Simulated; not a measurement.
# MnAl15N16, PBE +U: a self-consistent calculation at fixed positions

Program: an electronic-structure code (development build), plane waves with its own PAW datasets. The cell is a crystal's, with a point defect. It was generated, and needn't be a real material.

## Input

Lengths are in Å, energies in eV and positions fractional. Keys for the starting density, mixing and convergence are left out.

```yaml
crystal:
  lattice:
    - [6.16003743, 0.0, 0.0]
    - [-3.08001871, 5.3347489, 0.0]
    - [0.0, 0.0, 9.94846045]
  atoms:
    - { symbol: Mn, position: [0.166666667, 0.833333333, 0.0], spin: 3.0 }
    - { symbol: Al, position: [0.166666667, 0.833333333, 0.5] }
    - { symbol: Al, position: [0.166666667, 0.333333333, 0.0] }
    - { symbol: Al, position: [0.166666667, 0.333333333, 0.5] }
    - { symbol: Al, position: [0.666666667, 0.833333333, 0.0] }
    - { symbol: Al, position: [0.666666667, 0.833333333, 0.5] }
    - { symbol: Al, position: [0.666666667, 0.333333333, 0.0] }
    - { symbol: Al, position: [0.666666667, 0.333333333, 0.5] }
    - { symbol: Al, position: [0.333333333, 0.666666667, 0.25] }
    - { symbol: Al, position: [0.333333333, 0.666666667, 0.75] }
    - { symbol: Al, position: [0.333333333, 0.166666667, 0.25] }
    - { symbol: Al, position: [0.333333333, 0.166666667, 0.75] }
    - { symbol: Al, position: [0.833333333, 0.666666667, 0.25] }
    - { symbol: Al, position: [0.833333333, 0.666666667, 0.75] }
    - { symbol: Al, position: [0.833333333, 0.166666667, 0.25] }
    - { symbol: Al, position: [0.833333333, 0.166666667, 0.75] }
    - { symbol: "N", position: [0.166666667, 0.833333333, 0.1895] }
    - { symbol: "N", position: [0.166666667, 0.833333333, 0.6895] }
    - { symbol: "N", position: [0.166666667, 0.333333333, 0.1895] }
    - { symbol: "N", position: [0.166666667, 0.333333333, 0.6895] }
    - { symbol: "N", position: [0.666666667, 0.833333333, 0.1895] }
    - { symbol: "N", position: [0.666666667, 0.833333333, 0.6895] }
    - { symbol: "N", position: [0.666666667, 0.333333333, 0.1895] }
    - { symbol: "N", position: [0.666666667, 0.333333333, 0.6895] }
    - { symbol: "N", position: [0.333333333, 0.666666667, 0.4395] }
    - { symbol: "N", position: [0.333333333, 0.666666667, 0.9395] }
    - { symbol: "N", position: [0.333333333, 0.166666667, 0.4395] }
    - { symbol: "N", position: [0.333333333, 0.166666667, 0.9395] }
    - { symbol: "N", position: [0.833333333, 0.666666667, 0.4395] }
    - { symbol: "N", position: [0.833333333, 0.666666667, 0.9395] }
    - { symbol: "N", position: [0.833333333, 0.166666667, 0.4395] }
    - { symbol: "N", position: [0.833333333, 0.166666667, 0.9395] }
kpoints:
  mp_grid: { grid: [4, 4, 2], shift: [0.0, 0.0, 0.5] }
magnetization:
  spin_polarized: true
scf:
  occupations: { method: fermi_dirac, width: 0.0103 }
hamiltonian:
  pseudopotentials: { kind: paw }
  xc: pbe
  hubbard:
    projectors: all-electron-ortho-atomic
    sites: [{ species: Mn, l: d, u_eff: 6.46 }]
basis:
  ecutwfc: 420
total_charge: 1
```

## Result

- Free energy: -18150.4252 eV per cell, -567.2008 eV per atom (its zero depends on the PAW datasets)
- Energy extrapolated to zero smearing: -18150.4243 eV per cell
- Valence electrons: 139
- k-points at the start of the run: 5
- Spin: collinear
- Total spin moment of the cell: about 3.0 μB

Electrons near each atom are the smooth valence density's integral over a sphere (radii in Å: Mn 1.40, Al 1.40, N 1.02). The spheres may overlap, only waves up to 11 Å⁻¹ are summed, and the values aren't ionic charges. The spin moments are the program's own, from other spheres that don't overlap.

| Atom | Electrons | Spin moment, μB |
|---|---|---|
| Mn 1 | 15.42 | 3.24 |
| Al 2 | 3.53 | 0.00 |
| Al 3 | 3.53 | 0.00 |
| Al 4 | 3.53 | 0.00 |
| Al 5 | 3.53 | 0.00 |
| Al 6 | 3.53 | 0.00 |
| Al 7 | 3.53 | 0.00 |
| Al 8 | 3.53 | 0.00 |
| Al 9 | 3.52 | 0.00 |
| Al 10 | 3.53 | 0.00 |
| Al 11 | 3.52 | 0.00 |
| Al 12 | 3.53 | 0.00 |
| Al 13 | 3.52 | 0.00 |
| Al 14 | 3.53 | 0.00 |
| Al 15 | 3.53 | 0.00 |
| Al 16 | 3.54 | 0.00 |
| N 17 | 5.15 | -0.19 |
| N 18 | 5.19 | -0.01 |
| N 19 | 5.19 | 0.00 |
| N 20 | 5.19 | -0.02 |
| N 21 | 5.19 | 0.00 |
| N 22 | 5.19 | -0.02 |
| N 23 | 5.19 | 0.00 |
| N 24 | 5.19 | -0.02 |
| N 25 | 5.19 | -0.02 |
| N 26 | 5.16 | -0.16 |
| N 27 | 5.19 | -0.02 |
| N 28 | 5.16 | -0.16 |
| N 29 | 5.19 | -0.02 |
| N 30 | 5.16 | -0.16 |
| N 31 | 5.19 | -0.01 |
| N 32 | 5.19 | 0.00 |

Eigenvalues of the Hubbard occupation matrices (spin up; spin down):

- Mn 1 3d: 0.76 0.88 0.88 0.99 0.99; 0.07 0.07 0.17 0.17 0.18

Long-wave Fourier components of the smooth valence density, as its integral over the cell times exp(-iG·r), in electrons:

| h k l | d, Å | Re | Im |
|---|---|---|---|
| 0 0 1 | 9.948 | 11.6 | -0.01 |
| 1 0 0 | 5.335 | 5.61 | -9.58 |
| 1 -1 0 | 5.335 | -5.61 | -9.58 |
| 0 1 0 | 5.335 | 5.61 | 9.58 |
| 0 0 2 | 4.974 | 11.0 | -0.10 |
| 0 1 1 | 4.701 | 5.47 | 9.52 |
| 0 1 -1 | 4.701 | 5.57 | 9.41 |
| 1 0 1 | 4.701 | 5.57 | -9.41 |
| 1 0 -1 | 4.701 | 5.47 | -9.52 |
| 1 -1 1 | 4.701 | -5.47 | -9.52 |
| 1 -1 -1 | 4.701 | -5.57 | -9.41 |
| 0 1 2 | 3.638 | 5.27 | 9.08 |
| 0 1 -2 | 3.638 | 5.26 | 8.97 |
| 1 0 2 | 3.638 | 5.26 | -8.97 |

This state isn't known to be the ground state.
